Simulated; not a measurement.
# Sn6Hf10, r2SCAN: a self-consistent calculation at fixed positions

Program: an electronic-structure code (development build), plane waves with its own PAW datasets. The cell is disordered. It was generated, and needn't be a real material.

## Input

Lengths are in Å, energies in eV and positions fractional. Keys for the starting density, mixing and convergence are left out.

```yaml
crystal:
  lattice:
    - [7.100933, 0.439138, 0.6268]
    - [0.544124, 6.757499, 0.212811]
    - [-0.610215, 0.874199, 7.664736]
  atoms:
    - { symbol: Sn, position: [0.593511, 0.474551, 0.19865] }
    - { symbol: Sn, position: [0.48899, 0.722128, 0.444407] }
    - { symbol: Sn, position: [0.576492, 0.887001, 0.711218] }
    - { symbol: Sn, position: [0.850073, 0.630353, 0.518701] }
    - { symbol: Sn, position: [0.109849, 0.31798, 0.629655] }
    - { symbol: Sn, position: [0.258938, 0.998554, 0.86234] }
    - { symbol: Hf, position: [0.983595, 0.233804, 0.152216] }
    - { symbol: Hf, position: [0.822044, 0.79133, 0.163669] }
    - { symbol: Hf, position: [0.129438, 0.661627, 0.791185] }
    - { symbol: Hf, position: [0.410255, 0.096459, 0.231658] }
    - { symbol: Hf, position: [0.435809, 0.322613, 0.87189] }
    - { symbol: Hf, position: [0.86407, 0.075672, 0.83304] }
    - { symbol: Hf, position: [0.726569, 0.162008, 0.46168] }
    - { symbol: Hf, position: [0.108624, 0.908018, 0.442892] }
    - { symbol: Hf, position: [0.204078, 0.540293, 0.263379] }
    - { symbol: Hf, position: [0.768366, 0.522361, 0.872638] }
kpoints:
  mp_grid: { grid: [3, 3, 3], shift: [0.0, 0.0, 0.0] }
magnetization:
  spin_polarized: false
scf:
  occupations: { method: fermi_dirac }
  lower_state_search: "off"
hamiltonian:
  pseudopotentials: { kind: paw }
  xc: r2scan
basis:
  ecutwfc: 500
```

## Result

- Free energy: -193553.1769 eV per cell, -12097.0736 eV per atom (its zero depends on the PAW datasets)
- Energy extrapolated to zero smearing: -193552.9361 eV per cell
- Valence electrons: 344
- k-points at the start of the run: 14
- Spin: not polarised

Electrons near each atom are the smooth valence density's integral over a sphere (radii in Å: Sn 1.40, Hf 1.40). The spheres may overlap, only waves up to 11 Å⁻¹ are summed, and the values aren't ionic charges.

| Atom | Electrons |
|---|---|
| Sn 1 | 12.68 |
| Sn 2 | 12.64 |
| Sn 3 | 12.65 |
| Sn 4 | 12.70 |
| Sn 5 | 12.54 |
| Sn 6 | 12.70 |
| Hf 7 | 23.98 |
| Hf 8 | 23.94 |
| Hf 9 | 24.11 |
| Hf 10 | 24.00 |
| Hf 11 | 24.03 |
| Hf 12 | 24.12 |
| Hf 13 | 24.01 |
| Hf 14 | 24.13 |
| Hf 15 | 23.94 |
| Hf 16 | 24.21 |

Long-wave Fourier components of the smooth valence density, as its integral over the cell times exp(-iG·r), in electrons:

| h k l | d, Å | Re | Im |
|---|---|---|---|
| 0 0 1 | 7.665 | 9.01 | -7.42 |
| 1 0 0 | 7.068 | 31.2 | 13.4 |
| 0 1 0 | 6.649 | 5.87 | -8.01 |
| 0 1 1 | 5.401 | -24.6 | -28.8 |
| 1 1 0 | 5.231 | 5.82 | 22.5 |
| 1 0 -1 | 5.207 | 6.73 | 2.53 |
| 1 0 1 | 5.185 | -11.0 | 12.4 |
| 0 1 -1 | 4.714 | -18.2 | -15.8 |
| 1 1 1 | 4.547 | -17.1 | 9.56 |
| 1 -1 0 | 4.530 | -1.37 | -12.5 |
| 1 1 -1 | 4.125 | -13.8 | -13.0 |
| 1 -1 -1 | 4.075 | 21.5 | -5.94 |
| 0 0 2 | 3.833 | -52.9 | 45.4 |
| 1 -1 1 | 3.746 | 35.7 | -23.9 |

This state isn't known to be the ground state.
